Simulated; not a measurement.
# Ti2As2Te2, r2SCAN: a self-consistent calculation at fixed positions

Program: an electronic-structure code (development build), plane waves with its own PAW datasets. The cell matches entry 4313611 of the Crystallography Open Database, at 1.011 times its volume per atom.

## Input

Lengths are in Å, energies in eV and positions fractional. Keys for the starting density, mixing and convergence are left out.

```yaml
crystal:
  lattice:
    - [0.0, 5.268603, 0.0]
    - [3.586275, 0.0, 0.0]
    - [1.793138, 2.634301, -6.420768]
  atoms:
    - { symbol: Ti, position: [0.11847, 0.61847, 0.76306] }
    - { symbol: Ti, position: [0.88153, 0.38153, 0.23694] }
    - { symbol: As, position: [0.25672, 0.0, 0.0] }
    - { symbol: As, position: [0.74328, 0.0, 0.0] }
    - { symbol: Te, position: [0.29073, 0.29073, 0.41854] }
    - { symbol: Te, position: [0.70927, 0.70927, 0.58146] }
kpoints:
  mp_grid: { grid: [4, 5, 3], shift: [0.5, 0.0, 0.5] }
magnetization:
  spin_polarized: false
scf:
  occupations: { method: fermi_dirac }
  lower_state_search: "off"
hamiltonian:
  pseudopotentials: { kind: paw }
  xc: r2scan
basis:
  ecutwfc: 500
```

## Result

- Free energy: -28732.1612 eV per cell, -4788.6935 eV per atom (its zero depends on the PAW datasets)
- Energy extrapolated to zero smearing: -28732.1442 eV per cell
- Valence electrons: 86
- k-points at the start of the run: 30
- Spin: not polarised

Electrons near each atom are the smooth valence density's integral over a sphere (radii in Å: Ti 1.40, As 1.40, Te 1.40). The spheres may overlap, only waves up to 11 Å⁻¹ are summed, and the values aren't ionic charges.

| Atom | Electrons |
|---|---|
| Ti 1 | 10.86 |
| Ti 2 | 10.86 |
| As 3 | 14.19 |
| As 4 | 14.19 |
| Te 5 | 14.21 |
| Te 6 | 14.21 |

Long-wave Fourier components of the smooth valence density, as its integral over the cell times exp(-iG·r), in electrons:

| h k l | d, Å | Re | Im |
|---|---|---|---|
| 0 0 1 | 6.421 | 4.47 | 0.00 |
| 1 0 0 | 4.874 | 6.71 | 0.00 |
| 1 0 1 | 4.874 | 6.71 | 0.00 |
| 0 1 1 | 3.454 | 4.70 | 0.00 |
| 0 1 0 | 3.454 | 4.70 | 0.00 |
| 1 0 -1 | 3.322 | 3.69 | 0.00 |
| 1 0 2 | 3.322 | 3.69 | 0.00 |
| 0 0 2 | 3.210 | 16.3 | 0.00 |
| 1 1 1 | 2.965 | 3.42 | 0.00 |
| 1 -1 0 | 2.965 | 3.42 | 0.00 |
| 0 1 2 | 2.749 | 39.2 | 0.00 |
| 0 1 -1 | 2.749 | 39.2 | 0.00 |
| 1 -1 -1 | 2.692 | -16.6 | 0.00 |
| 1 1 0 | 2.692 | -16.6 | 0.00 |

This state isn't known to be the ground state.
